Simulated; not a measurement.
# Hf2NdSi2, PBE: a self-consistent calculation at fixed positions

Program: an electronic-structure code (development build), plane waves with its own PAW datasets. The cell is a known structure type with other elements put in, then strained and with its atoms displaced. It was generated, and needn't be a real material.

## Input

Lengths are in Å, energies in eV and positions fractional. Keys for the starting density, mixing and convergence are left out.

```yaml
crystal:
  lattice:
    - [0.003944, 4.114118, 0.003254]
    - [4.121681, 0.003944, -0.005879]
    - [2.070531, 2.054759, -5.392583]
  atoms:
    - { symbol: Hf, position: [0.763659, 0.264846, 0.475366] }
    - { symbol: Hf, position: [0.259347, 0.751671, 0.484999] }
    - { symbol: Nd, position: [0.033738, 0.000998, 0.981202] }
    - { symbol: Si, position: [0.431156, 0.36362, 0.238644] }
    - { symbol: Si, position: [0.610692, 0.589315, 0.764965] }
kpoints:
  mp_grid: { grid: [5, 5, 4], shift: [0.5, 0.5, 0.5] }
magnetization:
  spin_polarized: false
scf:
  occupations: { method: fermi_dirac }
  lower_state_search: "off"
hamiltonian:
  pseudopotentials: { kind: paw }
  xc: pbe
basis:
  ecutwfc: 420
```

## Result

- Free energy: -40044.3938 eV per cell, -8008.8788 eV per atom (its zero depends on the PAW datasets)
- Energy extrapolated to zero smearing: -40044.0992 eV per cell
- Valence electrons: 74
- k-points at the start of the run: 50
- Spin: not polarised

Electrons near each atom are the smooth valence density's integral over a sphere (radii in Å: Hf 1.40, Nd 1.40, Si 1.40). The spheres may overlap, only waves up to 11 Å⁻¹ are summed, and the values aren't ionic charges.

| Atom | Electrons |
|---|---|
| Hf 1 | 24.60 |
| Hf 2 | 24.53 |
| Nd 3 | 11.59 |
| Si 4 | 4.14 |
| Si 5 | 3.82 |

Long-wave Fourier components of the smooth valence density, as its integral over the cell times exp(-iG·r), in electrons:

| h k l | d, Å | Re | Im |
|---|---|---|---|
| 0 0 1 | 5.391 | -33.8 | -4.37 |
| 0 1 1 | 3.854 | 6.24 | 0.61 |
| 0 1 0 | 3.846 | 3.98 | -0.43 |
| 1 0 0 | 3.846 | 5.63 | -1.40 |
| 1 0 1 | 3.842 | 6.95 | -0.44 |
| 1 1 1 | 2.915 | -25.9 | -0.64 |
| 1 -1 0 | 2.909 | -26.0 | -1.18 |
| 0 1 2 | 2.713 | 7.22 | 1.58 |
| 1 0 -1 | 2.709 | 4.77 | -1.70 |
| 0 1 -1 | 2.705 | 8.88 | -0.91 |
| 1 0 2 | 2.705 | 5.39 | -0.37 |
| 0 0 2 | 2.696 | 35.0 | 9.36 |
| 1 1 2 | 2.565 | 35.7 | 3.94 |
| 1 -1 -1 | 2.563 | 35.8 | -6.14 |

This state isn't known to be the ground state.
